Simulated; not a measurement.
# Zr, r2SCAN: a self-consistent calculation at fixed positions

Program: an electronic-structure code (development build), plane waves with its own PAW datasets. The cell is a known structure type with other elements put in, then strained and with its atoms displaced. It was generated, and needn't be a real material.

## Input

Lengths are in Å, energies in eV and positions fractional. Keys for the starting density, mixing and convergence are left out.

```yaml
crystal:
  lattice:
    - [0.038115, 3.366125, -0.019492]
    - [3.208543, 0.038115, -0.078316]
    - [1.689067, 1.718482, -2.784082]
  atoms:
    - { symbol: Zr, position: [0.054156, 0.990454, 0.980408] }
kpoints:
  mp_grid: { grid: [6, 7, 7], shift: [0.0, 0.0, 0.0] }
magnetization:
  spin_polarized: false
scf:
  occupations: { method: cold, width: 0.2548 }
  lower_state_search: "off"
hamiltonian:
  pseudopotentials: { kind: paw }
  xc: r2scan
basis:
  ecutwfc: 500
```

## Result

- Free energy: -4194.5697 eV per cell, -4194.5697 eV per atom (its zero depends on the PAW datasets)
- Energy extrapolated to zero smearing: -4194.5680 eV per cell
- Valence electrons: 12
- k-points at the start of the run: 148
- Spin: not polarised

Electrons near each atom are the smooth valence density's integral over a sphere (radii in Å: Zr 1.40). The spheres may overlap, only waves up to 11 Å⁻¹ are summed, and the values aren't ionic charges.

| Atom | Electrons |
|---|---|
| Zr 1 | 9.75 |

Long-wave Fourier components of the smooth valence density, as its integral over the cell times exp(-iG·r), in electrons:

| h k l | d, Å | Re | Im |
|---|---|---|---|
| 1 0 1 | 2.880 | 5.37 | -1.19 |
| 1 0 0 | 2.852 | 5.12 | -1.81 |
| 0 1 1 | 2.825 | 5.27 | 0.97 |
| 0 0 1 | 2.733 | 5.10 | 0.63 |
| 0 1 0 | 2.708 | 5.06 | 0.30 |
| 1 1 1 | 2.348 | 4.15 | -0.66 |
| 1 -1 0 | 2.295 | 3.74 | -1.58 |
| 1 1 2 | 1.820 | 2.67 | -0.09 |
| 1 -1 -1 | 1.781 | 2.19 | -1.27 |
| 1 1 0 | 1.744 | 2.30 | -0.66 |
| 1 -1 1 | 1.734 | 2.27 | -0.65 |
| 2 0 1 | 1.683 | 1.84 | -1.15 |
| 0 1 2 | 1.618 | 1.81 | 0.57 |
| 1 0 2 | 1.609 | 1.87 | -0.18 |

This state isn't known to be the ground state.
